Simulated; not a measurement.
# Li2TiTeO6, a composed functional: a self-consistent calculation at fixed positions

Program: an electronic-structure code (development build), plane waves with its own PAW datasets. The cell is a known structure type with other elements put in, at an estimated volume. It was generated, and needn't be a real material.

## Input

Lengths are in Å, energies in eV and positions fractional. Keys for the starting density, mixing and convergence are left out.

```yaml
crystal:
  lattice:
    - [5.19053138, 0.0, 0.0]
    - [-2.59526519, 4.49513897, 0.0]
    - [-2.59526519, 1.49837966, 4.63220846]
  atoms:
    - { symbol: Li, position: [0.29, 0.71, 0.87] }
    - { symbol: Li, position: [0.76, 0.24, 0.28] }
    - { symbol: Ti, position: [0.993, 0.007, 0.979] }
    - { symbol: Te, position: [0.5, 0.5, 0.5] }
    - { symbol: O, position: [0.126, 0.278, 0.231] }
    - { symbol: O, position: [0.722, 0.617, 0.231] }
    - { symbol: O, position: [0.383, 0.874, 0.231] }
    - { symbol: O, position: [0.228, 0.386, 0.728] }
    - { symbol: O, position: [0.614, 0.114, 0.728] }
    - { symbol: O, position: [0.886, 0.772, 0.728] }
kpoints:
  mp_grid: { grid: [4, 4, 4], shift: [0.0, 0.0, 0.0] }
magnetization:
  spin_polarized: false
scf:
  occupations: { method: fermi_dirac, width: 0.0142 }
  lower_state_search: "off"
hamiltonian:
  pseudopotentials: { kind: paw }
  xc: { exchange: slater, correlation: pbe }
basis:
  ecutwfc: 420
```

## Result

- Free energy: -12882.4162 eV per cell, -1288.2416 eV per atom (its zero depends on the PAW datasets)
- Energy extrapolated to zero smearing: -12882.4162 eV per cell
- Valence electrons: 70
- k-points at the start of the run: 14
- Spin: not polarised

Electrons near each atom are the smooth valence density's integral over a sphere (radii in Å: Li 1.40, Ti 1.40, Te 1.40, O 0.95). The spheres may overlap, only waves up to 11 Å⁻¹ are summed, and the values aren't ionic charges.

| Atom | Electrons |
|---|---|
| Li 1 | 3.43 |
| Li 2 | 3.46 |
| Ti 3 | 11.42 |
| Te 4 | 14.74 |
| O 5 | 5.63 |
| O 6 | 5.63 |
| O 7 | 5.63 |
| O 8 | 5.62 |
| O 9 | 5.62 |
| O 10 | 5.62 |

Long-wave Fourier components of the smooth valence density, as the integral over the cell of the density times exp(-iG·r), in electrons:

| h k l | d, Å | Re | Im |
|---|---|---|---|
| 0 0 1 | 4.632 | -2.08 | 0.50 |
| 1 0 0 | 4.277 | -3.50 | 0.03 |
| 1 -1 -1 | 4.277 | -3.50 | -0.03 |
| 0 1 0 | 4.277 | -3.50 | -0.03 |
| 1 0 -1 | 3.774 | 18.3 | -4.22 |
| 1 -1 0 | 3.774 | 18.3 | 4.22 |
| 0 1 1 | 3.774 | 18.3 | 4.22 |
| 0 1 -1 | 2.749 | 14.4 | -0.29 |
| 1 0 1 | 2.749 | 14.4 | 0.29 |
| 1 -1 -2 | 2.749 | 14.4 | -0.29 |
| 2 -1 -1 | 2.595 | 6.48 | -0.29 |
| 1 1 0 | 2.595 | 6.48 | 0.29 |
| 1 -2 -1 | 2.595 | 6.48 | 0.29 |
| 0 1 2 | 2.364 | -2.47 | 2.14 |

This state isn't known to be the ground state.
